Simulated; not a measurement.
# Au4As4Se4, revPBE: a self-consistent calculation at fixed positions

Program: an electronic-structure code (development build), plane waves with its own PAW datasets. The cell is a known structure type with other elements put in, then strained and with its atoms displaced. It was generated, and needn't be a real material.

## Input

Lengths are in Å, energies in eV and positions fractional. Keys for the starting density, mixing and convergence are left out.

```yaml
crystal:
  lattice:
    - [6.215879, -0.000945, 0.075502]
    - [-0.000945, 5.900803, -0.016772]
    - [0.075502, -0.016772, 6.228417]
  atoms:
    - { symbol: Au, position: [0.259118, 0.754897, 0.256591] }
    - { symbol: Au, position: [0.256741, 0.247508, 0.754202] }
    - { symbol: Au, position: [0.76597, 0.753509, 0.769017] }
    - { symbol: Au, position: [0.704042, 0.257009, 0.27948] }
    - { symbol: As, position: [0.116106, 0.132411, 0.12093] }
    - { symbol: As, position: [0.38723, 0.887883, 0.635904] }
    - { symbol: As, position: [0.638488, 0.396695, 0.818181] }
    - { symbol: As, position: [0.859611, 0.598598, 0.394706] }
    - { symbol: Se, position: [0.59289, 0.875503, 0.12431] }
    - { symbol: Se, position: [0.853544, 0.13162, 0.654653] }
    - { symbol: Se, position: [0.141336, 0.643416, 0.853236] }
    - { symbol: Se, position: [0.349262, 0.35548, 0.345507] }
kpoints:
  mp_grid: { grid: [3, 3, 3], shift: [0.5, 0.5, 0.0] }
magnetization:
  spin_polarized: false
scf:
  occupations: { method: gaussian, width: 0.115 }
  lower_state_search: "off"
hamiltonian:
  pseudopotentials: { kind: paw }
  xc: revpbe
basis:
  ecutwfc: 420
```

## Result

- Free energy: -93967.8154 eV per cell, -7830.6513 eV per atom (its zero depends on the PAW datasets)
- Energy extrapolated to zero smearing: -93967.7968 eV per cell
- Valence electrons: 200
- k-points at the start of the run: 14
- Spin: not polarised

Electrons near each atom are the smooth valence density's integral over a sphere (radii in Å: Au 1.40, As 1.40, Se 1.40). The spheres may overlap, only waves up to 11 Å⁻¹ are summed, and the values aren't ionic charges.

| Atom | Electrons |
|---|---|
| Au 1 | 18.12 |
| Au 2 | 18.15 |
| Au 3 | 18.33 |
| Au 4 | 18.17 |
| As 5 | 14.05 |
| As 6 | 14.14 |
| As 7 | 14.37 |
| As 8 | 14.04 |
| Se 9 | 15.23 |
| Se 10 | 15.32 |
| Se 11 | 15.19 |
| Se 12 | 15.36 |

Long-wave Fourier components of the smooth valence density, as its integral over the cell times exp(-iG·r), in electrons:

| h k l | d, Å | Re | Im |
|---|---|---|---|
| 0 0 1 | 6.227 | -2.73 | 6.29 |
| 1 0 0 | 6.215 | -7.70 | -1.25 |
| 0 1 0 | 5.901 | 0.23 | -2.06 |
| 1 0 1 | 4.453 | -5.84 | 2.23 |
| 1 0 -1 | 4.346 | 8.34 | -13.6 |
| 0 1 -1 | 4.295 | 7.84 | 6.82 |
| 1 -1 0 | 4.279 | -4.47 | -3.52 |
| 1 1 0 | 4.279 | -2.61 | -1.44 |
| 0 1 1 | 4.271 | 2.05 | 7.41 |
| 1 -1 1 | 3.562 | 7.34 | 24.6 |
| 1 1 1 | 3.547 | -3.62 | -16.1 |
| 1 1 -1 | 3.506 | -0.96 | 12.6 |
| 1 -1 -1 | 3.493 | 5.25 | -10.7 |
| 0 0 2 | 3.114 | -63.0 | 5.75 |

This state isn't known to be the ground state.
